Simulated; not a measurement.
# Yb3Sm3Rh3, r2SCAN: a self-consistent calculation at fixed positions

Program: an electronic-structure code (development build), plane waves with its own PAW datasets. The cell is a known structure type with other elements put in, then strained and with its atoms displaced. It was generated, and needn't be a real material.

## Input

Lengths are in Å, energies in eV and positions fractional. Keys for the starting density, mixing and convergence are left out.

```yaml
crystal:
  lattice:
    - [3.818589, 6.596531, -0.006931]
    - [-3.822865, 6.599, -0.008105]
    - [0.000571, -0.004225, 3.710724]
  atoms:
    - { symbol: Yb, position: [0.411365, 0.610964, 0.000111] }
    - { symbol: Yb, position: [0.615193, 0.997682, 0.989191] }
    - { symbol: Yb, position: [0.991067, 0.41937, 0.007467] }
    - { symbol: Sm, position: [0.748837, 0.27281, 0.464844] }
    - { symbol: Sm, position: [0.301675, 0.965728, 0.500991] }
    - { symbol: Sm, position: [0.009486, 0.710413, 0.505462] }
    - { symbol: Rh, position: [0.324775, 0.320661, 0.455422] }
    - { symbol: Rh, position: [0.675296, 0.657851, 0.486506] }
    - { symbol: Rh, position: [0.993266, 0.986891, 0.008906] }
kpoints:
  mp_grid: { grid: [3, 3, 5], shift: [0.0, 0.0, 0.0] }
magnetization:
  spin_polarized: false
scf:
  occupations: { method: fermi_dirac }
  lower_state_search: standard
hamiltonian:
  pseudopotentials: { kind: paw }
  xc: r2scan
basis:
  ecutwfc: 500
```

## Result

- Free energy: -85425.6342 eV per cell, -9491.7371 eV per atom (its zero depends on the PAW datasets)
- Energy extrapolated to zero smearing: -85425.2919 eV per cell
- Valence electrons: 171
- k-points at the start of the run: 23
- Spin: not polarised

Electrons near each atom are the smooth valence density's integral over a sphere (radii in Å: Yb 1.40, Sm 1.40, Rh 1.40). The spheres may overlap, only waves up to 11 Å⁻¹ are summed, and the values aren't ionic charges.

| Atom | Electrons |
|---|---|
| Yb 1 | 22.24 |
| Yb 2 | 22.22 |
| Yb 3 | 22.28 |
| Sm 4 | 14.02 |
| Sm 5 | 14.03 |
| Sm 6 | 14.08 |
| Rh 7 | 16.35 |
| Rh 8 | 16.57 |
| Rh 9 | 16.55 |

Long-wave Fourier components of the smooth valence density, as its integral over the cell times exp(-iG·r), in electrons:

| h k l | d, Å | Re | Im |
|---|---|---|---|
| 0 1 0 | 6.614 | -5.61 | 6.66 |
| 1 0 0 | 6.611 | -2.38 | 4.68 |
| 1 1 0 | 6.598 | -5.69 | -1.74 |
| 1 -1 0 | 3.821 | -5.65 | 15.2 |
| 1 2 0 | 3.813 | 8.55 | 22.8 |
| 2 1 0 | 3.811 | -1.35 | -7.36 |
| 0 0 1 | 3.711 | 12.1 | -6.75 |
| 0 2 0 | 3.307 | 20.2 | 0.55 |
| 2 0 0 | 3.305 | 17.2 | 5.77 |
| 2 2 0 | 3.299 | 20.3 | -8.62 |
| 0 1 -1 | 3.238 | 10.6 | -1.14 |
| 1 1 -1 | 3.237 | 6.98 | 4.08 |
| 1 0 -1 | 3.237 | 5.58 | 3.79 |
| 1 0 1 | 3.235 | 4.47 | 3.54 |

This state isn't known to be the ground state.
